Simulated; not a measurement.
# Ag2Mg4Ga2S8, a composed functional: a self-consistent calculation at fixed positions

Program: an electronic-structure code (development build), plane waves with its own PAW datasets. The cell is a known structure type with other elements put in, then strained and with its atoms displaced. It was generated, and needn't be a real material.

## Input

Lengths are in Å, energies in eV and positions fractional. Keys for the starting density, mixing and convergence are left out.

```yaml
crystal:
  lattice:
    - [7.65528, 0.025889, 0.016295]
    - [0.022072, 6.554335, -0.009078]
    - [0.013216, -0.008636, 6.257642]
  atoms:
    - { symbol: Ag, position: [0.000225, 0.334532, 0.512119] }
    - { symbol: Ag, position: [0.494703, 0.664561, 0.011026] }
    - { symbol: Mg, position: [0.249801, 0.817769, 0.506866] }
    - { symbol: Mg, position: [0.250573, 0.184045, 0.012096] }
    - { symbol: Mg, position: [0.746677, 0.829555, 0.506657] }
    - { symbol: Mg, position: [0.757499, 0.173516, 0.014581] }
    - { symbol: Ga, position: [0.496137, 0.328391, 0.502434] }
    - { symbol: Ga, position: [0.990935, 0.660255, 0.013183] }
    - { symbol: S, position: [0.26289, 0.172012, 0.392865] }
    - { symbol: S, position: [0.233482, 0.839098, 0.882634] }
    - { symbol: S, position: [0.737115, 0.178841, 0.397794] }
    - { symbol: S, position: [0.768063, 0.827389, 0.898405] }
    - { symbol: S, position: [0.996011, 0.687747, 0.360452] }
    - { symbol: S, position: [0.502729, 0.320797, 0.856405] }
    - { symbol: S, position: [0.493042, 0.637031, 0.408053] }
    - { symbol: S, position: [0.995471, 0.356264, 0.894902] }
kpoints:
  mp_grid: { grid: [3, 3, 3], shift: [0.0, 0.5, 0.5] }
magnetization:
  spin_polarized: false
scf:
  occupations: { method: fermi_dirac }
  lower_state_search: "off"
hamiltonian:
  pseudopotentials: { kind: paw }
  xc:
    exchange: { pbe: { weight: 1.0, kappa: 0.835, mu: 0.1651 } }
    correlation: pbe
basis:
  ecutwfc: 420
```

## Result

- Free energy: -37420.8383 eV per cell, -2338.8024 eV per atom (its zero depends on the PAW datasets)
- Energy extrapolated to zero smearing: -37420.8383 eV per cell
- Valence electrons: 152
- k-points at the start of the run: 14
- Spin: not polarised

Electrons near each atom are the smooth valence density's integral over a sphere (radii in Å: Ag 1.40, Mg 1.40, Ga 1.40, S 1.32). The spheres may overlap, only waves up to 11 Å⁻¹ are summed, and the values aren't ionic charges.

| Atom | Electrons |
|---|---|
| Ag 1 | 18.31 |
| Ag 2 | 18.23 |
| Mg 3 | 9.38 |
| Mg 4 | 9.30 |
| Mg 5 | 9.27 |
| Mg 6 | 9.32 |
| Ga 7 | 12.81 |
| Ga 8 | 12.71 |
| S 9 | 5.58 |
| S 10 | 5.49 |
| S 11 | 5.59 |
| S 12 | 5.57 |
| S 13 | 5.59 |
| S 14 | 5.56 |
| S 15 | 5.63 |
| S 16 | 5.65 |

Long-wave Fourier components of the smooth valence density, as its integral over the cell times exp(-iG·r), in electrons:

| h k l | d, Å | Re | Im |
|---|---|---|---|
| 1 0 0 | 7.655 | 0.48 | -0.12 |
| 0 1 0 | 6.554 | -14.5 | -0.86 |
| 0 0 1 | 6.258 | -0.57 | -0.71 |
| 1 1 0 | 4.995 | -0.08 | -5.83 |
| 1 -1 0 | 4.962 | 0.18 | 7.07 |
| 1 0 1 | 4.855 | -6.42 | 1.28 |
| 1 0 -1 | 4.835 | -6.92 | 0.29 |
| 0 1 -1 | 4.532 | -2.11 | 17.2 |
| 0 1 1 | 4.520 | 0.97 | 17.4 |
| 1 1 1 | 3.905 | 3.91 | -1.10 |
| 1 1 -1 | 3.903 | 1.67 | -0.61 |
| 1 -1 1 | 3.897 | 3.78 | -0.62 |
| 1 -1 -1 | 3.879 | 4.65 | 0.84 |
| 2 0 0 | 3.828 | 18.3 | 3.70 |

This state isn't known to be the ground state.
